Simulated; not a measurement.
# YZn2S4Sb, PBE: a self-consistent calculation at fixed positions

Program: an electronic-structure code (development build), plane waves with its own PAW datasets. The cell is a known structure type with other elements put in, then strained and with its atoms displaced. It was generated, and needn't be a real material.

## Input

Lengths are in Å, energies in eV and positions fractional. Keys for the starting density, mixing and convergence are left out.

```yaml
crystal:
  lattice:
    - [-3.319239, 3.333225, 4.115981]
    - [3.306799, -3.324369, 4.098603]
    - [3.312674, 3.317804, -4.108754]
  atoms:
    - { symbol: "Y", position: [0.039562, 0.016213, 0.015373] }
    - { symbol: Zn, position: [0.747618, 0.22736, 0.50267] }
    - { symbol: Zn, position: [0.251839, 0.732255, 0.502288] }
    - { symbol: S, position: [0.86768, 0.451943, 0.989372] }
    - { symbol: S, position: [0.515303, 0.544451, 0.380455] }
    - { symbol: S, position: [0.4431, 0.870433, 0.02273] }
    - { symbol: S, position: [0.154558, 0.144725, 0.616146] }
    - { symbol: Sb, position: [0.502035, 0.513216, 0.998188] }
kpoints:
  mp_grid: { grid: [4, 4, 4], shift: [0.5, 0.0, 0.5] }
magnetization:
  spin_polarized: false
scf:
  occupations: { method: fermi_dirac, width: 0.0214 }
  lower_state_search: "off"
hamiltonian:
  pseudopotentials: { kind: paw }
  xc: pbe
basis:
  ecutwfc: 420
```

## Result

- Free energy: -20580.0399 eV per cell, -2572.5050 eV per atom (its zero depends on the PAW datasets)
- Energy extrapolated to zero smearing: -20580.0384 eV per cell
- Valence electrons: 74
- k-points at the start of the run: 32
- Spin: not polarised

Electrons near each atom are the smooth valence density's integral over a sphere (radii in Å: Y 1.40, Zn 1.40, S 1.32, Sb 1.40). The spheres may overlap, only waves up to 11 Å⁻¹ are summed, and the values aren't ionic charges.

| Atom | Electrons |
|---|---|
| Y 1 | 8.68 |
| Zn 2 | 11.20 |
| Zn 3 | 11.20 |
| S 4 | 5.41 |
| S 5 | 5.46 |
| S 6 | 5.54 |
| S 7 | 5.47 |
| Sb 8 | 13.61 |

Long-wave Fourier components of the smooth valence density, as its integral over the cell times exp(-iG·r), in electrons:

| h k l | d, Å | Re | Im |
|---|---|---|---|
| 1 0 0 | 5.175 | -7.76 | -3.44 |
| 0 1 -1 | 5.164 | -8.31 | 0.58 |
| 1 0 -1 | 5.162 | -6.01 | -2.32 |
| 0 1 0 | 5.147 | -6.64 | -0.18 |
| 1 -1 0 | 4.696 | -0.18 | 2.42 |
| 0 0 1 | 4.687 | 1.07 | -0.69 |
| 1 1 -1 | 4.107 | -7.82 | -5.94 |
| 1 -1 1 | 3.325 | 23.6 | -3.44 |
| 1 -1 -1 | 3.310 | 22.1 | -2.36 |
| 2 0 -1 | 3.097 | 30.1 | 7.60 |
| 1 1 -2 | 3.090 | 30.9 | -8.14 |
| 1 1 0 | 3.088 | 30.3 | -9.33 |
| 0 2 -1 | 3.086 | 30.4 | 11.6 |
| 2 -1 0 | 2.799 | -3.06 | -7.07 |

This state isn't known to be the ground state.
